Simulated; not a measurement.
# NOCl, HSE06: a self-consistent calculation at fixed positions

Program: an electronic-structure code (development build), plane waves with its own PAW datasets. The system is an isolated atom, molecule or cluster in a periodic box.

## Input

Lengths are in Å, energies in eV and positions fractional. Keys for the starting density, mixing and convergence are left out.

```yaml
crystal:
  lattice:
    - [11.977037, 0.0, 0.0]
    - [0.0, 11.977037, 0.0]
    - [0.0, 0.0, 11.977037]
  atoms:
    - { symbol: "N", position: [0.5, 0.5, 0.5] }
    - { symbol: O, position: [0.575954083, 0.5, 0.552691665] }
    - { symbol: Cl, position: [0.387416807, 0.5, 0.578102397] }
kpoints:
  mp_grid: { grid: [1, 1, 1], shift: [0, 0, 0] }
magnetization:
  spin_polarized: false
scf:
  occupations: { method: fermi_dirac }
hamiltonian:
  pseudopotentials: { kind: paw }
  xc: hse06
basis:
  ecutwfc: 420
```

## Result

- Free energy: -2027.3677 eV per cell, -675.7892 eV per atom (its zero depends on the PAW datasets)
- Valence electrons: 18
- k-points at the start of the run: 1
- Spin: not polarised

Electrons near each atom are the smooth valence density's integral over a sphere (radii in Å: N 1.02, O 0.95, Cl 1.28). The spheres may overlap, only waves up to 11 Å⁻¹ are summed, and the values aren't ionic charges.

| Atom | Electrons |
|---|---|
| N 1 | 6.08 |
| O 2 | 6.24 |
| Cl 3 | 6.56 |

Long-wave Fourier components of the smooth valence density, as its integral over the cell times exp(-iG·r), in electrons:

| h k l | d, Å | Re | Im |
|---|---|---|---|
| 0 0 1 | 11.977 | -16.3 | 5.04 |
| 0 1 0 | 11.977 | -17.4 | 0.00 |
| 1 0 0 | 11.977 | -15.1 | -1.65 |
| 0 1 1 | 8.469 | 15.7 | -4.86 |
| 0 1 -1 | 8.469 | 15.7 | 4.86 |
| 1 0 1 | 8.469 | 14.8 | -2.76 |
| 1 0 -1 | 8.469 | 12.7 | 5.11 |
| 1 1 0 | 8.469 | 14.6 | 1.50 |
| 1 -1 0 | 8.469 | 14.6 | 1.50 |
| 1 1 1 | 6.915 | -14.3 | 2.74 |
| 1 1 -1 | 6.915 | -12.3 | -4.85 |
| 1 -1 1 | 6.915 | -14.3 | 2.74 |
| 1 -1 -1 | 6.915 | -12.3 | -4.85 |
| 0 0 2 | 5.989 | 11.9 | -8.16 |

This state isn't known to be the ground state.
